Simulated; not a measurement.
# GdBi2O4I, PBE: a self-consistent calculation at fixed positions

Program: an electronic-structure code (development build), plane waves with its own PAW datasets. The cell is disordered. It was generated, and needn't be a real material.

## Input

Lengths are in Å, energies in eV and positions fractional. Keys for the starting density, mixing and convergence are left out.

```yaml
crystal:
  lattice:
    - [5.323248, -0.244193, 0.087806]
    - [0.767168, 5.636504, -0.320073]
    - [-0.076812, -0.608931, 5.262229]
  atoms:
    - { symbol: Gd, position: [0.432549, 0.199322, 0.268482] }
    - { symbol: Bi, position: [0.121022, 0.699189, 0.15829] }
    - { symbol: Bi, position: [0.068268, 0.248879, 0.764012] }
    - { symbol: O, position: [0.877456, 0.036286, 0.050494] }
    - { symbol: O, position: [0.502876, 0.953882, 0.727299] }
    - { symbol: O, position: [0.68535, 0.66269, 0.432571] }
    - { symbol: O, position: [0.865631, 0.806796, 0.733597] }
    - { symbol: I, position: [0.572018, 0.523245, 0.826811] }
kpoints:
  mp_grid: { grid: [4, 3, 4], shift: [0.0, 0.5, 0.0] }
magnetization:
  spin_polarized: false
scf:
  occupations: { method: fermi_dirac }
  lower_state_search: "off"
hamiltonian:
  pseudopotentials: { kind: paw }
  xc: pbe
basis:
  ecutwfc: 420
```

## Result

- Free energy: -43890.3391 eV per cell, -5486.2924 eV per atom (its zero depends on the PAW datasets)
- Energy extrapolated to zero smearing: -43889.8606 eV per cell
- Valence electrons: 89
- k-points at the start of the run: 26
- Spin: not polarised

Electrons near each atom are the smooth valence density's integral over a sphere (radii in Å: Gd 1.40, Bi 1.40, O 0.95, I 1.40). The spheres may overlap, only waves up to 11 Å⁻¹ are summed, and the values aren't ionic charges.

| Atom | Electrons |
|---|---|
| Gd 1 | 15.73 |
| Bi 2 | 12.70 |
| Bi 3 | 12.75 |
| O 4 | 5.46 |
| O 5 | 5.34 |
| O 6 | 5.35 |
| O 7 | 5.31 |
| I 8 | 15.09 |

Long-wave Fourier components of the smooth valence density, as its integral over the cell times exp(-iG·r), in electrons:

| h k l | d, Å | Re | Im |
|---|---|---|---|
| 0 1 0 | 5.590 | -3.41 | -2.44 |
| 1 0 0 | 5.307 | -6.82 | 0.10 |
| 0 0 1 | 5.218 | 11.1 | 6.69 |
| 0 1 -1 | 4.193 | -1.63 | 6.87 |
| 1 1 0 | 4.036 | -4.21 | 3.97 |
| 1 0 1 | 3.764 | -5.45 | 0.32 |
| 1 -1 0 | 3.685 | 15.4 | -8.40 |
| 1 0 -1 | 3.679 | 18.0 | -4.66 |
| 0 1 1 | 3.523 | -2.06 | -4.88 |
| 1 1 -1 | 3.373 | -10.8 | 3.15 |
| 1 -1 1 | 3.213 | -18.5 | 17.2 |
| 1 1 1 | 3.038 | 35.5 | 7.13 |
| 1 -1 -1 | 2.842 | 15.1 | -10.4 |
| 0 2 0 | 2.795 | -9.65 | -13.5 |

This state isn't known to be the ground state.
